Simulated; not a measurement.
# Sr2PdO3, r2SCAN: a self-consistent calculation at fixed positions

Program: an electronic-structure code (development build), plane waves with its own PAW datasets. The cell matches entry 1008073 of the Crystallography Open Database, at 0.979 times its volume per atom.

## Input

Lengths are in Å, energies in eV and positions fractional. Keys for the starting density, mixing and convergence are left out.

```yaml
crystal:
  lattice:
    - [-1.97078929, 1.75931417, 6.37403891]
    - [1.97078929, -1.75931417, 6.37403891]
    - [1.97078929, 1.75931417, -6.37403891]
  atoms:
    - { symbol: Sr, position: [0.355, 0.355, 0.0] }
    - { symbol: Sr, position: [0.645, 0.645, 0.0] }
    - { symbol: Pd, position: [0.0, 0.0, 0.0] }
    - { symbol: O, position: [0.0, 0.5, 0.5] }
    - { symbol: O, position: [0.16, 0.16, 0.0] }
    - { symbol: O, position: [0.84, 0.84, 0.0] }
kpoints:
  mp_grid: { grid: [5, 5, 7], shift: [0.5, 0.0, 0.5] }
magnetization:
  spin_polarized: false
scf:
  occupations: { method: fermi_dirac, width: 0.0512 }
  lower_state_search: "off"
hamiltonian:
  pseudopotentials: { kind: paw }
  xc: r2scan
basis:
  ecutwfc: 500
```

## Result

- Free energy: -15807.6018 eV per cell, -2634.6003 eV per atom (its zero depends on the PAW datasets)
- Energy extrapolated to zero smearing: -15807.6018 eV per cell
- Valence electrons: 56
- k-points at the start of the run: 88
- Spin: not polarised

Electrons near each atom are the smooth valence density's integral over a sphere (radii in Å: Sr 1.40, Pd 1.40, O 0.95). The spheres may overlap, only waves up to 11 Å⁻¹ are summed, and the values aren't ionic charges.

| Atom | Electrons |
|---|---|
| Sr 1 | 8.13 |
| Sr 2 | 8.13 |
| Pd 3 | 17.75 |
| O 4 | 5.79 |
| O 5 | 5.67 |
| O 6 | 5.67 |

Long-wave Fourier components of the smooth valence density, as its integral over the cell times exp(-iG·r), in electrons:

| h k l | d, Å | Re | Im |
|---|---|---|---|
| 1 1 -1 | 6.374 | 12.9 | 0.00 |
| 0 1 0 | 3.766 | 6.62 | 0.00 |
| 1 0 -1 | 3.766 | 6.62 | 0.00 |
| 0 1 -1 | 3.392 | 16.1 | 0.00 |
| 1 0 0 | 3.392 | 16.1 | 0.00 |
| 2 2 -2 | 3.187 | 1.97 | 0.00 |
| 1 2 -1 | 2.890 | 6.18 | 0.00 |
| 2 1 -2 | 2.890 | 6.18 | 0.00 |
| 1 2 -2 | 2.710 | 13.9 | 0.00 |
| 2 1 -1 | 2.710 | 13.9 | 0.00 |
| 0 0 1 | 2.625 | 22.2 | 0.00 |
| 1 -1 0 | 2.625 | 22.2 | 0.00 |
| 0 2 -1 | 2.427 | 0.61 | 0.00 |
| 1 1 0 | 2.427 | 0.61 | 0.00 |

This state isn't known to be the ground state.
